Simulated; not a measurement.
# ScBi, a composed functional: a self-consistent calculation at fixed positions

Program: an electronic-structure code (development build), plane waves with its own PAW datasets. The cell is a known structure type with other elements put in, at an estimated volume. It was generated, and needn't be a real material.

## Input

Lengths are in Å, energies in eV and positions fractional. Keys for the starting density, mixing and convergence are left out.

```yaml
crystal:
  lattice:
    - [3.689189, 0.0, 0.0]
    - [0.0, 3.689189, 0.0]
    - [0.0, 0.0, 3.689189]
  atoms:
    - { symbol: Sc, position: [0.0, 0.0, 0.0] }
    - { symbol: Bi, position: [0.5, 0.5, 0.5] }
kpoints:
  mp_grid: { grid: [5, 5, 5], shift: [0.5, 0.5, 0.5] }
magnetization:
  spin_polarized: false
scf:
  occupations: { method: fermi_dirac }
  lower_state_search: "off"
hamiltonian:
  pseudopotentials: { kind: paw }
  xc: { exchange: r2scan, correlation: pbe }
basis:
  ecutwfc: 500
```

## Result

- Free energy: -14550.6613 eV per cell, -7275.3306 eV per atom (its zero depends on the PAW datasets)
- Energy extrapolated to zero smearing: -14550.6275 eV per cell
- Valence electrons: 26
- k-points at the start of the run: 10
- Spin: not polarised

Electrons near each atom are the smooth valence density's integral over a sphere (radii in Å: Sc 1.40, Bi 1.40). The spheres may overlap, only waves up to 11 Å⁻¹ are summed, and the values aren't ionic charges.

| Atom | Electrons |
|---|---|
| Sc 1 | 9.37 |
| Bi 2 | 13.03 |

Long-wave Fourier components of the smooth valence density, as its integral over the cell times exp(-iG·r), in electrons:

| h k l | d, Å | Re | Im |
|---|---|---|---|
| 0 0 1 | 3.689 | -2.37 | 0.00 |
| 0 1 0 | 3.689 | -2.37 | 0.00 |
| 1 0 0 | 3.689 | -2.37 | 0.00 |
| 0 1 1 | 2.609 | 12.2 | 0.00 |
| 0 1 -1 | 2.609 | 12.2 | 0.00 |
| 1 0 1 | 2.609 | 12.2 | 0.00 |
| 1 0 -1 | 2.609 | 12.2 | 0.00 |
| 1 1 0 | 2.609 | 12.2 | 0.00 |
| 1 -1 0 | 2.609 | 12.2 | 0.00 |
| 1 1 1 | 2.130 | -0.35 | 0.00 |
| 1 1 -1 | 2.130 | -0.35 | 0.00 |
| 1 -1 1 | 2.130 | -0.35 | 0.00 |
| 1 -1 -1 | 2.130 | -0.35 | 0.00 |
| 0 0 2 | 1.845 | 7.22 | 0.00 |

This state isn't known to be the ground state.
